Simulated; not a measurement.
# RbH3Ba2, a composed functional: a self-consistent calculation at fixed positions

Program: an electronic-structure code (development build), plane waves with its own PAW datasets. The cell is a known structure type with other elements put in, at an estimated volume. It was generated, and needn't be a real material.

## Input

Lengths are in Å, energies in eV and positions fractional. Keys for the starting density, mixing and convergence are left out.

```yaml
crystal:
  lattice:
    - [2.298914, 3.981836, 0.0]
    - [-2.298914, 3.981836, 0.0]
    - [0.0, 0.0, 7.79684]
  atoms:
    - { symbol: Rb, position: [0.0, 0.0, 0.5] }
    - { symbol: H, position: [0.3333, 0.3334, 0.1455] }
    - { symbol: H, position: [0.6667, 0.6666, 0.8545] }
    - { symbol: H, position: [0.0, 0.0, 0.0] }
    - { symbol: Ba, position: [0.3333, 0.3334, 0.80057] }
    - { symbol: Ba, position: [0.6667, 0.6666, 0.19943] }
kpoints:
  mp_grid: { grid: [5, 5, 3], shift: [0.0, 0.0, 0.0] }
magnetization:
  spin_polarized: false
scf:
  occupations: { method: fermi_dirac }
  lower_state_search: "off"
hamiltonian:
  pseudopotentials: { kind: paw }
  xc: { exchange: r2scan, correlation: pbe }
basis:
  ecutwfc: 500
```

## Result

- Free energy: -15254.1877 eV per cell, -2542.3646 eV per atom (its zero depends on the PAW datasets)
- Energy extrapolated to zero smearing: -15254.1514 eV per cell
- Valence electrons: 32
- k-points at the start of the run: 24
- Spin: not polarised

Electrons near each atom are the smooth valence density's integral over a sphere (radii in Å: Rb 1.40, H 0.66, Ba 1.40). The spheres may overlap, only waves up to 11 Å⁻¹ are summed, and the values aren't ionic charges.

| Atom | Electrons |
|---|---|
| Rb 1 | 7.53 |
| H 2 | 0.63 |
| H 3 | 0.63 |
| H 4 | 0.59 |
| Ba 5 | 7.37 |
| Ba 6 | 7.37 |

Long-wave Fourier components of the smooth valence density, as its integral over the cell times exp(-iG·r), in electrons:

| h k l | d, Å | Re | Im |
|---|---|---|---|
| 0 0 1 | 7.797 | -0.40 | 0.00 |
| 1 0 0 | 3.982 | 0.14 | 0.00 |
| 1 1 0 | 3.982 | 0.14 | 0.00 |
| 0 1 0 | 3.982 | 0.13 | 0.00 |
| 0 0 2 | 3.898 | -1.85 | 0.00 |
| 1 0 1 | 3.546 | 0.09 | 0.00 |
| 1 0 -1 | 3.546 | -11.9 | 0.00 |
| 1 1 1 | 3.546 | -11.9 | 0.00 |
| 1 1 -1 | 3.546 | 0.09 | 0.00 |
| 0 1 1 | 3.546 | 0.08 | 0.00 |
| 0 1 -1 | 3.546 | -11.9 | 0.00 |
| 1 0 2 | 2.786 | 8.87 | 0.00 |
| 1 0 -2 | 2.786 | 5.29 | 0.00 |
| 1 1 2 | 2.786 | 5.29 | 0.00 |

This state isn't known to be the ground state.
